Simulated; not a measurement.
# SnS4Cu2Hg, a composed functional: a self-consistent calculation at fixed positions

Program: an electronic-structure code (development build), plane waves with its own PAW datasets. The cell is a known structure type with other elements put in, at an estimated volume. It was generated, and needn't be a real material.

## Input

Lengths are in Å, energies in eV and positions fractional. Keys for the starting density, mixing and convergence are left out.

```yaml
crystal:
  lattice:
    - [0.0, 5.606182, 0.0]
    - [5.606182, 0.0, 0.0]
    - [2.803091, 2.803091, -5.490909]
  atoms:
    - { symbol: Sn, position: [0.5, 0.5, 0.0] }
    - { symbol: S, position: [0.3973, 0.3973, 0.7236] }
    - { symbol: S, position: [0.6027, 0.1209, 0.2764] }
    - { symbol: S, position: [0.8791, 0.8791, 0.7236] }
    - { symbol: S, position: [0.1209, 0.6027, 0.2764] }
    - { symbol: Cu, position: [0.75, 0.25, 0.5] }
    - { symbol: Cu, position: [0.25, 0.75, 0.5] }
    - { symbol: Hg, position: [0.0, 0.0, 0.0] }
kpoints:
  mp_grid: { grid: [4, 4, 4], shift: [0.0, 0.0, 0.0] }
magnetization:
  spin_polarized: false
scf:
  occupations: { method: fermi_dirac, width: 0.0849 }
  lower_state_search: "off"
hamiltonian:
  pseudopotentials: { kind: paw }
  xc: { exchange: r2scan, correlation: pbe }
basis:
  ecutwfc: 500
```

## Result

- Free energy: -36752.3811 eV per cell, -4594.0476 eV per atom (its zero depends on the PAW datasets)
- Energy extrapolated to zero smearing: -36752.3771 eV per cell
- Valence electrons: 96
- k-points at the start of the run: 13
- Spin: not polarised

Electrons near each atom are the smooth valence density's integral over a sphere (radii in Å: Sn 1.40, S 1.32, Cu 1.40, Hg 1.40). The spheres may overlap, only waves up to 11 Å⁻¹ are summed, and the values aren't ionic charges.

| Atom | Electrons |
|---|---|
| Sn 1 | 12.23 |
| S 2 | 5.44 |
| S 3 | 5.44 |
| S 4 | 5.44 |
| S 5 | 5.44 |
| Cu 6 | 18.64 |
| Cu 7 | 18.64 |
| Hg 8 | 18.54 |

Long-wave Fourier components of the smooth valence density, as its integral over the cell times exp(-iG·r), in electrons:

| h k l | d, Å | Re | Im |
|---|---|---|---|
| 0 0 1 | 5.491 | -9.38 | 0.00 |
| 0 1 0 | 4.993 | 4.91 | 0.00 |
| 0 1 1 | 4.993 | 4.91 | 0.00 |
| 1 0 0 | 4.993 | 4.91 | 0.00 |
| 1 0 1 | 4.993 | 4.91 | 0.00 |
| 1 1 1 | 3.964 | -7.54 | 0.00 |
| 1 -1 0 | 3.964 | -7.54 | 0.00 |
| 1 1 0 | 3.214 | 51.7 | 11.6 |
| 1 1 2 | 3.214 | 51.7 | -11.6 |
| 1 -1 1 | 3.214 | 51.7 | 11.6 |
| 1 -1 -1 | 3.214 | 51.7 | -11.6 |
| 0 1 2 | 3.065 | 5.11 | 0.00 |
| 0 1 -1 | 3.065 | 5.11 | 0.00 |
| 1 0 2 | 3.065 | 5.11 | 0.00 |

This state isn't known to be the ground state.
